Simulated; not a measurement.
# Sc4Pt6Si4, PBE: a self-consistent calculation at fixed positions

Program: an electronic-structure code (development build), plane waves with its own PAW datasets. The cell is strained, with displaced atoms. It was generated, and needn't be a real material.

## Input

Lengths are in Å, energies in eV and positions fractional. Keys for the starting density, mixing and convergence are left out.

```yaml
crystal:
  lattice:
    - [6.282724, -0.000571, 0.002792]
    - [-0.00078, 8.582735, 0.005744]
    - [0.001774, 0.002668, 3.981326]
  atoms:
    - { symbol: Sc, position: [0.364392, 0.159947, 0.030829] }
    - { symbol: Sc, position: [0.608149, 0.845358, 0.015986] }
    - { symbol: Sc, position: [0.903743, 0.322599, 0.995091] }
    - { symbol: Sc, position: [0.144323, 0.655471, 0.006399] }
    - { symbol: Pt, position: [0.201547, 0.389593, 0.439024] }
    - { symbol: Pt, position: [0.799878, 0.617689, 0.503987] }
    - { symbol: Pt, position: [0.674181, 0.065697, 0.512903] }
    - { symbol: Pt, position: [0.318716, 0.90045, 0.481764] }
    - { symbol: Pt, position: [0.008675, 0.011652, 0.008879] }
    - { symbol: Pt, position: [0.487838, 0.508351, 0.995704] }
    - { symbol: Si, position: [0.09604, 0.152926, 0.469389] }
    - { symbol: Si, position: [0.926045, 0.857444, 0.409716] }
    - { symbol: Si, position: [0.568718, 0.358257, 0.534548] }
    - { symbol: Si, position: [0.415157, 0.649544, 0.483121] }
kpoints:
  mp_grid: { grid: [3, 2, 5], shift: [0.5, 0.5, 0.5] }
magnetization:
  spin_polarized: false
scf:
  occupations: { method: fermi_dirac }
  lower_state_search: "off"
hamiltonian:
  pseudopotentials: { kind: paw }
  xc: pbe
basis:
  ecutwfc: 420
```

## Result

- Free energy: -86236.3837 eV per cell, -6159.7417 eV per atom (its zero depends on the PAW datasets)
- Energy extrapolated to zero smearing: -86236.3324 eV per cell
- Valence electrons: 168
- k-points at the start of the run: 15
- Spin: not polarised

Electrons near each atom are the smooth valence density's integral over a sphere (radii in Å: Sc 1.40, Pt 1.40, Si 1.40). The spheres may overlap, only waves up to 11 Å⁻¹ are summed, and the values aren't ionic charges.

| Atom | Electrons |
|---|---|
| Sc 1 | 9.91 |
| Sc 2 | 9.84 |
| Sc 3 | 9.68 |
| Sc 4 | 9.83 |
| Pt 5 | 17.48 |
| Pt 6 | 17.22 |
| Pt 7 | 17.20 |
| Pt 8 | 17.39 |
| Pt 9 | 17.58 |
| Pt 10 | 17.51 |
| Si 11 | 4.54 |
| Si 12 | 4.54 |
| Si 13 | 3.98 |
| Si 14 | 4.42 |

Long-wave Fourier components of the smooth valence density, as its integral over the cell times exp(-iG·r), in electrons:

| h k l | d, Å | Re | Im |
|---|---|---|---|
| 0 1 0 | 8.583 | 4.64 | 2.45 |
| 1 0 0 | 6.283 | -4.40 | -6.28 |
| 1 -1 0 | 5.070 | 9.34 | 8.40 |
| 1 1 0 | 5.069 | -1.86 | -2.05 |
| 0 2 0 | 4.291 | 28.3 | -1.54 |
| 0 0 1 | 3.981 | -2.18 | -9.16 |
| 0 1 1 | 3.614 | -3.87 | -3.88 |
| 0 1 -1 | 3.610 | -1.22 | -4.08 |
| 1 -2 0 | 3.544 | -27.2 | 3.59 |
| 1 2 0 | 3.543 | 15.5 | 0.11 |
| 1 0 1 | 3.364 | -3.84 | -5.95 |
| 1 0 -1 | 3.362 | 11.4 | -2.31 |
| 2 0 0 | 3.141 | -6.14 | -0.14 |
| 1 1 1 | 3.133 | 28.6 | 2.06 |

This state isn't known to be the ground state.
